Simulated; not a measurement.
# ReZnSr2O6, LDA: a self-consistent calculation at fixed positions

Program: an electronic-structure code (development build), plane waves with its own PAW datasets. The cell is a known structure type with other elements put in, at an estimated volume. It was generated, and needn't be a real material.

## Input

Lengths are in Å, energies in eV and positions fractional. Keys for the starting density, mixing and convergence are left out.

```yaml
crystal:
  lattice:
    - [0.0, 4.07992145, 4.07992145]
    - [4.07992145, 0.0, 4.07992145]
    - [4.07992145, 4.07992145, 0.0]
  atoms:
    - { symbol: Re, position: [0.0, 0.0, 0.0], spin: 1.0 }
    - { symbol: Zn, position: [0.5, 0.5, 0.5] }
    - { symbol: Sr, position: [0.25, 0.25, 0.25] }
    - { symbol: Sr, position: [0.75, 0.75, 0.75] }
    - { symbol: O, position: [0.759808924, 0.240191076, 0.240191076] }
    - { symbol: O, position: [0.240191076, 0.759808924, 0.759808924] }
    - { symbol: O, position: [0.240191076, 0.759808924, 0.240191076] }
    - { symbol: O, position: [0.759808924, 0.240191076, 0.759808924] }
    - { symbol: O, position: [0.240191076, 0.240191076, 0.759808924] }
    - { symbol: O, position: [0.759808924, 0.759808924, 0.240191076] }
kpoints:
  mp_grid: { grid: [4, 4, 4], shift: [0.0, 0.0, 0.0] }
magnetization:
  spin_polarized: true
scf:
  occupations: { method: fermi_dirac }
hamiltonian:
  pseudopotentials: { kind: paw }
  xc: lda
basis:
  ecutwfc: 420
```

## Result

- Free energy: -24080.7693 eV per cell, -2408.0769 eV per atom (its zero depends on the PAW datasets)
- Energy extrapolated to zero smearing: -24080.6832 eV per cell
- Valence electrons: 83
- k-points at the start of the run: 8
- Spin: collinear, with every site's spin moment under 0.01 μB

Electrons near each atom are the smooth valence density's integral over a sphere (radii in Å: Re 1.40, Zn 1.40, Sr 1.40, O 0.95). The spheres may overlap, only waves up to 11 Å⁻¹ are summed, and the values aren't ionic charges.

| Atom | Electrons |
|---|---|
| Re 1 | 14.34 |
| Zn 2 | 11.50 |
| Sr 3 | 7.95 |
| Sr 4 | 7.95 |
| O 5 | 5.64 |
| O 6 | 5.64 |
| O 7 | 5.64 |
| O 8 | 5.64 |
| O 9 | 5.64 |
| O 10 | 5.64 |

Long-wave Fourier components of the smooth valence density, as its integral over the cell times exp(-iG·r), in electrons:

| h k l | d, Å | Re | Im |
|---|---|---|---|
| 0 0 1 | 4.711 | 3.12 | 0.00 |
| 0 1 0 | 4.711 | 3.12 | 0.00 |
| 1 0 0 | 4.711 | 3.12 | 0.00 |
| 1 1 1 | 4.711 | 3.12 | 0.00 |
| 0 1 1 | 4.080 | 17.9 | 0.00 |
| 1 0 1 | 4.080 | 17.9 | 0.00 |
| 1 1 0 | 4.080 | 17.9 | 0.00 |
| 0 1 -1 | 2.885 | 16.0 | 0.00 |
| 1 0 -1 | 2.885 | 16.0 | 0.00 |
| 1 1 2 | 2.885 | 16.0 | 0.00 |
| 1 2 1 | 2.885 | 16.0 | 0.00 |
| 1 -1 0 | 2.885 | 16.0 | 0.00 |
| 2 1 1 | 2.885 | 16.0 | 0.00 |
| 0 1 2 | 2.460 | -1.65 | 0.00 |

This state isn't known to be the ground state.
